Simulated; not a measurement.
# BaMnCd2Sb2F2, r2SCAN +U: a self-consistent calculation at fixed positions

Program: an electronic-structure code (development build), plane waves with its own PAW datasets. The cell is a crystal's, with a point defect. It was generated, and needn't be a real material.

## Input

Lengths are in Å, energies in eV and positions fractional. Keys for the starting density, mixing and convergence are left out.

```yaml
crystal:
  lattice:
    - [4.250133, -0.020797, 0.012322]
    - [-0.020797, 4.251065, -0.01436]
    - [0.026209, -0.030545, 9.02495]
  atoms:
    - { symbol: Ba, position: [0.242458, 0.277664, 0.354998] }
    - { symbol: Mn, position: [0.764302, 0.808201, 0.634411] }
    - { symbol: Cd, position: [0.261477, 0.758312, 0.000661] }
    - { symbol: Cd, position: [0.735706, 0.273784, 0.017789] }
    - { symbol: Sb, position: [0.264124, 0.234322, 0.807641] }
    - { symbol: Sb, position: [0.790635, 0.759944, 0.161119] }
    - { symbol: F, position: [0.275489, 0.77341, 0.512847] }
    - { symbol: F, position: [0.774599, 0.259988, 0.495479] }
kpoints:
  mp_grid: { grid: [4, 4, 2], shift: [0.0, 0.0, 0.0] }
magnetization:
  spin_polarized: true
  magnetic_field: 13.9
scf:
  occupations: { method: fermi_dirac }
hamiltonian:
  pseudopotentials: { kind: paw }
  xc: r2scan
  hubbard:
    projectors: all-electron-ortho-atomic
    sites: [{ species: Mn, l: d, u_eff: 3.31 }]
basis:
  ecutwfc: 500
```

## Result

- Free energy: -41025.0320 eV per cell, -5128.1290 eV per atom (its zero depends on the PAW datasets)
- Energy extrapolated to zero smearing: -41025.0149 eV per cell
- Valence electrons: 109
- k-points at the start of the run: 20
- Spin: collinear
- Total spin moment of the cell: about 5.0 μB

Electrons near each atom are the smooth valence density's integral over a sphere (radii in Å: Ba 1.40, Mn 1.40, Cd 1.40, Sb 1.40, F 0.96). The spheres may overlap, only waves up to 11 Å⁻¹ are summed, and the values aren't ionic charges. The spin moments are the program's own, from other spheres that don't overlap.

| Atom | Electrons | Spin moment, μB |
|---|---|---|
| Ba 1 | 7.46 | 0.00 |
| Mn 2 | 13.47 | 4.44 |
| Cd 3 | 19.13 | 0.00 |
| Cd 4 | 19.15 | 0.00 |
| Sb 5 | 13.31 | -0.03 |
| Sb 6 | 13.69 | -0.01 |
| F 7 | 6.73 | 0.02 |
| F 8 | 6.75 | 0.02 |

Eigenvalues of the Hubbard occupation matrices (spin up; spin down):

- Mn 2 3d: 1.00 1.00 1.00 1.00 1.00; 0.01 0.02 0.02 0.04 0.06

Long-wave Fourier components of the smooth valence density, as its integral over the cell times exp(-iG·r), in electrons:

| h k l | d, Å | Re | Im |
|---|---|---|---|
| 0 0 1 | 9.025 | 21.9 | 3.16 |
| 0 0 2 | 4.512 | 28.2 | -13.6 |
| 0 1 0 | 4.251 | 4.14 | 5.84 |
| 1 0 0 | 4.250 | 0.55 | 6.02 |
| 0 1 -1 | 3.856 | -8.32 | -6.44 |
| 1 0 1 | 3.853 | 6.41 | -5.53 |
| 1 0 -1 | 3.836 | -10.7 | -0.42 |
| 0 1 1 | 3.836 | 1.36 | 2.65 |
| 0 1 -2 | 3.104 | -27.8 | 6.81 |
| 1 0 2 | 3.103 | 26.8 | -0.66 |
| 1 0 -2 | 3.085 | -32.2 | 5.12 |
| 0 1 2 | 3.084 | 23.6 | -1.07 |
| 1 -1 0 | 3.020 | -6.82 | -2.19 |
| 0 0 3 | 3.008 | 10.2 | -4.43 |

This state isn't known to be the ground state.
